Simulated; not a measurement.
# F3SnCa, ωPBEh: a self-consistent calculation at fixed positions

Program: an electronic-structure code (development build), plane waves with its own PAW datasets. The cell is a known structure type with other elements put in, at an estimated volume. It was generated, and needn't be a real material.

## Input

Lengths are in Å, energies in eV and positions fractional. Keys for the starting density, mixing and convergence are left out.

```yaml
crystal:
  lattice:
    - [4.128012, 0.0, 0.0]
    - [0.0, 4.128012, 0.0]
    - [0.0, 0.0, 4.128012]
  atoms:
    - { symbol: F, position: [0.0, 0.5, 0.5] }
    - { symbol: F, position: [0.5, 0.0, 0.5] }
    - { symbol: F, position: [0.5, 0.5, 0.0] }
    - { symbol: Sn, position: [0.0, 0.0, 0.0] }
    - { symbol: Ca, position: [0.5, 0.5, 0.5] }
kpoints:
  mp_grid: { grid: [3, 3, 3], shift: [0, 0, 0] }
magnetization:
  spin_polarized: false
scf:
  occupations: { method: fermi_dirac, width: 0.0109 }
hamiltonian:
  pseudopotentials: { kind: paw }
  xc: wpbeh
basis:
  ecutwfc: 420
```

## Result

The hybrid ran on the mesh above. Its free energy and density were then corrected to a 4×4×4 mesh, by adding the change that a PBE run showed between the two meshes.

- Free energy: -10272.5793 eV per cell, -2054.5159 eV per atom (its zero depends on the PAW datasets)
- Valence electrons: 45
- k-points at the start of the run: 4
- Spin: not polarised

Electrons near each atom are the smooth valence density's integral over a sphere (radii in Å: F 0.96, Sn 1.40, Ca 1.40). The spheres may overlap, only waves up to 11 Å⁻¹ are summed, and the values aren't ionic charges.

| Atom | Electrons |
|---|---|
| F 1 | 6.79 |
| F 2 | 6.79 |
| F 3 | 6.79 |
| Sn 4 | 11.90 |
| Ca 5 | 9.30 |

Long-wave Fourier components of the smooth valence density, as its integral over the cell times exp(-iG·r), in electrons:

| h k l | d, Å | Re | Im |
|---|---|---|---|
| 0 0 1 | 4.128 | -3.28 | 0.00 |
| 0 1 0 | 4.128 | -3.28 | 0.00 |
| 1 0 0 | 4.128 | -3.28 | 0.00 |
| 0 1 1 | 2.919 | 8.02 | 0.00 |
| 0 1 -1 | 2.919 | 8.02 | 0.00 |
| 1 0 1 | 2.919 | 8.02 | 0.00 |
| 1 0 -1 | 2.919 | 8.02 | 0.00 |
| 1 1 0 | 2.919 | 8.02 | 0.00 |
| 1 -1 0 | 2.919 | 8.02 | 0.00 |
| 1 1 1 | 2.383 | 16.2 | 0.00 |
| 1 1 -1 | 2.383 | 16.2 | 0.00 |
| 1 -1 1 | 2.383 | 16.2 | 0.00 |
| 1 -1 -1 | 2.383 | 16.2 | 0.00 |
| 0 0 2 | 2.064 | 21.8 | 0.00 |

This state isn't known to be the ground state.
